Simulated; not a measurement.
# Sr2Cu6P5Au2Si2Nd, PBE: a self-consistent calculation at fixed positions

Program: an electronic-structure code (development build), plane waves with its own PAW datasets. The cell is a stack of two films. It was generated, and needn't be a real material.

## Input

Lengths are in Å, energies in eV and positions fractional. Keys for the starting density, mixing and convergence are left out.

```yaml
crystal:
  lattice:
    - [4.189568, -0.010766, 0.003809]
    - [-0.010766, 4.119617, 0.022798]
    - [0.016289, 0.097491, 17.827887]
  atoms:
    - { symbol: Sr, position: [0.047098, 0.727079, 0.305053] }
    - { symbol: Sr, position: [0.527643, 0.221426, 0.566464] }
    - { symbol: Cu, position: [0.53315, 0.707304, 0.043923] }
    - { symbol: Cu, position: [0.033464, 0.202501, 0.034585] }
    - { symbol: Cu, position: [0.54034, 0.707986, 0.179028] }
    - { symbol: Cu, position: [0.052447, 0.269497, 0.1699] }
    - { symbol: Cu, position: [0.54732, 0.693596, 0.434441] }
    - { symbol: Cu, position: [0.089384, 0.179068, 0.434801] }
    - { symbol: P, position: [0.055194, 0.720801, 0.110464] }
    - { symbol: P, position: [0.025899, 0.733276, 0.624213] }
    - { symbol: P, position: [0.50574, 0.230197, 0.24422] }
    - { symbol: P, position: [0.043233, 0.687125, 0.500827] }
    - { symbol: P, position: [0.53203, 0.228748, 0.370726] }
    - { symbol: Au, position: [0.93701, 0.680336, 0.734622] }
    - { symbol: Au, position: [0.461994, 0.116758, 0.723511] }
    - { symbol: Si, position: [0.949945, 0.141349, 0.930503] }
    - { symbol: Si, position: [0.963713, 0.18591, 0.81797] }
    - { symbol: Nd, position: [0.484283, 0.63032, 0.876274] }
kpoints:
  mp_grid: { grid: [4, 5, 1], shift: [0.0, 0.5, 0.5] }
magnetization:
  spin_polarized: false
scf:
  occupations: { method: fermi_dirac }
  lower_state_search: "off"
hamiltonian:
  pseudopotentials: { kind: paw }
  xc: pbe
basis:
  ecutwfc: 420
```

## Result

- Free energy: -85519.7303 eV per cell, -4751.0961 eV per atom (its zero depends on the PAW datasets)
- Energy extrapolated to zero smearing: -85519.3833 eV per cell
- Valence electrons: 219
- k-points at the start of the run: 11
- Spin: not polarised

Electrons near each atom are the smooth valence density's integral over a sphere (radii in Å: Sr 1.40, Cu 1.40, P 1.39, Au 1.40, Si 1.40, Nd 1.40). The spheres may overlap, only waves up to 11 Å⁻¹ are summed, and the values aren't ionic charges.

| Atom | Electrons |
|---|---|
| Sr 1 | 8.21 |
| Sr 2 | 8.21 |
| Cu 3 | 18.45 |
| Cu 4 | 18.91 |
| Cu 5 | 18.84 |
| Cu 6 | 18.94 |
| Cu 7 | 18.87 |
| Cu 8 | 18.92 |
| P 9 | 4.99 |
| P 10 | 5.42 |
| P 11 | 4.82 |
| P 12 | 4.85 |
| P 13 | 4.96 |
| Au 14 | 18.34 |
| Au 15 | 17.89 |
| Si 16 | 4.26 |
| Si 17 | 3.84 |
| Nd 18 | 11.58 |

Long-wave Fourier components of the smooth valence density, as its integral over the cell times exp(-iG·r), in electrons:

| h k l | d, Å | Re | Im |
|---|---|---|---|
| 0 0 1 | 17.827 | 9.19 | -19.2 |
| 0 0 2 | 8.914 | 1.37 | -17.3 |
| 0 0 3 | 5.942 | -13.7 | -59.7 |
| 0 0 4 | 4.457 | 18.2 | 37.9 |
| 1 0 0 | 4.189 | -5.33 | -5.12 |
| 0 1 0 | 4.119 | -4.80 | 9.41 |
| 1 0 1 | 4.080 | -3.94 | -2.21 |
| 1 0 -1 | 4.077 | 9.03 | 7.24 |
| 0 1 1 | 4.023 | -8.76 | 11.4 |
| 0 1 -1 | 4.004 | -6.33 | -3.50 |
| 1 0 2 | 3.794 | 0.89 | -7.33 |
| 1 0 -2 | 3.789 | -2.80 | 0.09 |
| 0 1 2 | 3.755 | -3.51 | -8.24 |
| 0 1 -2 | 3.724 | 6.32 | -6.91 |

This state isn't known to be the ground state.
